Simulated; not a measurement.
# Mg6Tb2, r2SCAN: a self-consistent calculation at fixed positions

Program: an electronic-structure code (development build), plane waves with its own PAW datasets. The cell is strained, with displaced atoms. It was generated, and needn't be a real material.

## Input

Lengths are in Å, energies in eV and positions fractional. Keys for the starting density, mixing and convergence are left out.

```yaml
crystal:
  lattice:
    - [-3.526361, 7.102771, 3.518037]
    - [3.755115, 0.09572, 3.555351]
    - [3.760919, 3.623706, 0.089917]
  atoms:
    - { symbol: Mg, position: [0.252358, 0.79459, 0.506998] }
    - { symbol: Mg, position: [0.73125, 0.22234, 0.517499] }
    - { symbol: Tb, position: [2.6e-05, 0.04055, 0.972869] }
    - { symbol: Tb, position: [0.505651, 0.501879, 0.024641] }
    - { symbol: Mg, position: [0.110222, 0.38623, 0.248829] }
    - { symbol: Mg, position: [0.636381, 0.875401, 0.258317] }
    - { symbol: Mg, position: [0.375064, 0.109004, 0.69841] }
    - { symbol: Mg, position: [0.875324, 0.553971, 0.758734] }
kpoints:
  mp_grid: { grid: [3, 4, 5], shift: [0.0, 0.0, 0.5] }
magnetization:
  spin_polarized: true
scf:
  occupations: { method: fermi_dirac }
hamiltonian:
  pseudopotentials: { kind: paw }
  xc: r2scan
basis:
  ecutwfc: 500
```

## Result

- Free energy: -31471.6485 eV per cell, -3933.9561 eV per atom (its zero depends on the PAW datasets)
- Energy extrapolated to zero smearing: -31471.5693 eV per cell
- Valence electrons: 98
- k-points at the start of the run: 31
- Spin: collinear
- Total spin moment of the cell: about 0.1 μB

Electrons near each atom are the smooth valence density's integral over a sphere (radii in Å: Mg 1.40, Tb 1.40). The spheres may overlap, only waves up to 11 Å⁻¹ are summed, and the values aren't ionic charges. The spin moments are the program's own, from other spheres that don't overlap.

| Atom | Electrons | Spin moment, μB |
|---|---|---|
| Mg 1 | 8.93 | 0.00 |
| Mg 2 | 8.94 | 0.01 |
| Tb 3 | 16.83 | -6.10 |
| Tb 4 | 16.79 | 6.14 |
| Mg 5 | 8.99 | -0.01 |
| Mg 6 | 9.02 | -0.01 |
| Mg 7 | 9.06 | 0.01 |
| Mg 8 | 9.05 | -0.01 |

Long-wave Fourier components of the smooth valence density, as its integral over the cell times exp(-iG·r), in electrons:

| h k l | d, Å | Re | Im |
|---|---|---|---|
| 1 0 0 | 8.164 | -0.14 | 1.65 |
| 0 1 1 | 4.509 | -3.24 | 1.78 |
| 1 0 1 | 4.305 | 3.78 | 6.35 |
| 1 1 1 | 4.255 | 19.7 | -1.57 |
| 0 1 0 | 4.246 | 1.46 | -5.71 |
| 0 0 1 | 4.114 | 9.07 | 1.03 |
| 1 -1 0 | 4.107 | 6.64 | 2.27 |
| 2 0 0 | 4.082 | 12.4 | -2.42 |
| 1 -1 -1 | 3.698 | 11.8 | 10.8 |
| 2 0 1 | 3.562 | 10.6 | -2.26 |
| 1 1 0 | 3.499 | 10.0 | -7.47 |
| 2 1 1 | 3.309 | 3.38 | 3.20 |
| 2 -1 0 | 3.277 | -6.21 | 4.27 |
| 1 0 -1 | 3.258 | 3.02 | -1.13 |

This state isn't known to be the ground state. An open f shell has many self-consistent states, and a run often ends in a higher one.
